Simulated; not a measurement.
# Cr2CaS2, r2SCAN +U: a self-consistent calculation at fixed positions

Program: an electronic-structure code (development build), plane waves with its own PAW datasets. The cell is a known structure type with other elements put in, at an estimated volume. It was generated, and needn't be a real material.

## Input

Lengths are in Å, energies in eV and positions fractional. Keys for the starting density, mixing and convergence are left out.

```yaml
crystal:
  lattice:
    - [1.98761229, 3.44264602, 0.0]
    - [-1.98761229, 3.44264602, 0.0]
    - [0.0, 0.0, 6.58131854]
  atoms:
    - { symbol: Cr, position: [0.3333, 0.3334, 0.37649], spin: 3.0 }
    - { symbol: Cr, position: [0.6667, 0.6666, 0.62351], spin: -3.0 }
    - { symbol: Ca, position: [0.0, 0.0, 0.0], spin: 0.0 }
    - { symbol: S, position: [0.3333, 0.3334, 0.7463], spin: 0.0 }
    - { symbol: S, position: [0.6667, 0.6666, 0.2537], spin: 0.0 }
kpoints:
  mp_grid: { grid: [5, 5, 3], shift: [0.0, 0.0, 0.0] }
magnetization:
  spin_polarized: true
scf:
  occupations: { method: fermi_dirac, width: 0.0155 }
hamiltonian:
  pseudopotentials: { kind: paw }
  xc: r2scan
  hubbard:
    projectors: all-electron-ortho-atomic
    sites: [{ species: Cr, l: d, u_eff: 2.15 }]
basis:
  ecutwfc: 500
```

## Result

- Free energy: -10402.6341 eV per cell, -2080.5268 eV per atom (its zero depends on the PAW datasets)
- Energy extrapolated to zero smearing: -10402.6341 eV per cell
- Valence electrons: 50
- k-points at the start of the run: 24
- Spin: collinear
- Total spin moment of the cell: about 0.0 μB

Electrons near each atom are the smooth valence density's integral over a sphere (radii in Å: Cr 1.40, Ca 1.40, S 1.32). The spheres may overlap, only waves up to 11 Å⁻¹ are summed, and the values aren't ionic charges. The spin moments are the program's own, from other spheres that don't overlap.

| Atom | Electrons | Spin moment, μB |
|---|---|---|
| Cr 1 | 13.39 | 3.72 |
| Cr 2 | 13.39 | -3.72 |
| Ca 3 | 8.50 | 0.00 |
| S 4 | 5.62 | 0.00 |
| S 5 | 5.62 | 0.00 |

Long-wave Fourier components of the smooth valence density, as its integral over the cell times exp(-iG·r), in electrons:

| h k l | d, Å | Re | Im |
|---|---|---|---|
| 0 0 1 | 6.581 | -9.87 | 0.00 |
| 1 1 0 | 3.443 | -7.32 | 0.00 |
| 1 0 0 | 3.443 | -7.32 | 0.00 |
| 0 1 0 | 3.443 | -7.33 | 0.00 |
| 0 0 2 | 3.291 | 0.30 | 0.00 |
| 1 1 1 | 3.050 | 19.4 | 0.00 |
| 1 1 -1 | 3.050 | 5.70 | 0.00 |
| 1 0 1 | 3.050 | 5.70 | 0.00 |
| 1 0 -1 | 3.050 | 19.4 | 0.00 |
| 0 1 1 | 3.050 | 5.71 | 0.00 |
| 0 1 -1 | 3.050 | 19.4 | 0.00 |
| 1 0 2 | 2.379 | 19.7 | 0.00 |
| 1 0 -2 | 2.379 | -7.82 | 0.00 |
| 1 1 2 | 2.379 | -7.82 | 0.00 |

This state isn't known to be the ground state.
